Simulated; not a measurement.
# F12Ti2Ag2, PBEsol: a self-consistent calculation at fixed positions

Program: an electronic-structure code (development build), plane waves with its own PAW datasets. The cell is a slab in vacuum. It was generated, and needn't be a real material.

## Input

Lengths are in Å, energies in eV and positions fractional. Keys for the starting density, mixing and convergence are left out.

```yaml
crystal:
  lattice:
    - [5.284564, 0.0, 0.0]
    - [0.362497, -7.824558, 0.0]
    - [0.0, 0.0, 12.750428]
  atoms:
    - { symbol: F, position: [0.351147, 0.343055, 0.033934] }
    - { symbol: F, position: [0.858841, 0.791098, 0.257107] }
    - { symbol: F, position: [0.271829, 0.963291, 0.128553] }
    - { symbol: F, position: [0.799995, 0.441797, 0.347444] }
    - { symbol: Ti, position: [0.608127, 0.893863, 0.187461] }
    - { symbol: Ti, position: [0.128491, 0.330732, 0.408162] }
    - { symbol: F, position: [0.465793, 0.657426, 0.188589] }
    - { symbol: F, position: [0.996915, 0.086956, 0.415111] }
    - { symbol: F, position: [0.684741, 0.108313, 0.192194] }
    - { symbol: F, position: [0.244183, 0.559504, 0.41992] }
    - { symbol: F, position: [0.907467, 0.478775, 0.105268] }
    - { symbol: F, position: [0.427651, 0.910187, 0.329435] }
    - { symbol: F, position: [0.774517, 0.827679, 0.059673] }
    - { symbol: F, position: [0.260638, 0.279067, 0.281962] }
    - { symbol: Ag, position: [0.657044, 0.379225, 0.19491] }
    - { symbol: Ag, position: [0.092361, 0.833242, 0.410794] }
kpoints:
  mp_grid: { grid: [4, 3, 1], shift: [0.5, 0.5, 0.0] }
magnetization:
  spin_polarized: false
scf:
  occupations: { method: fermi_dirac }
  lower_state_search: "off"
hamiltonian:
  pseudopotentials: { kind: paw }
  xc: pbesol
basis:
  ecutwfc: 420
```

## Result

- Free energy: -29594.4279 eV per cell, -1849.6517 eV per atom (its zero depends on the PAW datasets)
- Energy extrapolated to zero smearing: -29594.1978 eV per cell
- Valence electrons: 146
- k-points at the start of the run: 6
- Spin: not polarised

Electrons near each atom are the smooth valence density's integral over a sphere (radii in Å: F 0.96, Ti 1.40, Ag 1.40). The spheres may overlap, only waves up to 11 Å⁻¹ are summed, and the values aren't ionic charges.

| Atom | Electrons |
|---|---|
| F 1 | 6.39 |
| F 2 | 6.73 |
| F 3 | 6.58 |
| F 4 | 6.62 |
| Ti 5 | 12.35 |
| Ti 6 | 11.25 |
| F 7 | 6.60 |
| F 8 | 6.67 |
| F 9 | 6.76 |
| F 10 | 6.65 |
| F 11 | 6.53 |
| F 12 | 6.68 |
| F 13 | 6.60 |
| F 14 | 6.64 |
| Ag 15 | 17.92 |
| Ag 16 | 17.94 |

Long-wave Fourier components of the smooth valence density, as the integral over the cell of the density times exp(-iG·r), in electrons:

| h k l | d, Å | Re | Im |
|---|---|---|---|
| 0 0 1 | 12.750 | -6.42 | -102 |
| 0 1 0 | 7.825 | -0.30 | 3.37 |
| 0 1 1 | 6.669 | -2.25 | -4.69 |
| 0 1 -1 | 6.669 | -5.10 | -3.79 |
| 0 0 2 | 6.375 | -18.1 | 3.86 |
| 1 0 0 | 5.279 | 3.13 | 2.09 |
| 0 1 2 | 4.942 | -3.04 | 5.52 |
| 0 1 -2 | 4.942 | 1.63 | 1.45 |
| 1 0 1 | 4.877 | -18.3 | 31.4 |
| 1 0 -1 | 4.877 | -39.5 | 18.0 |
| 1 1 0 | 4.473 | 0.85 | -0.14 |
| 1 -1 0 | 4.285 | 2.53 | -8.10 |
| 0 0 3 | 4.250 | -12.0 | -28.9 |
| 1 1 1 | 4.221 | -19.9 | -0.46 |

This state isn't known to be the ground state.
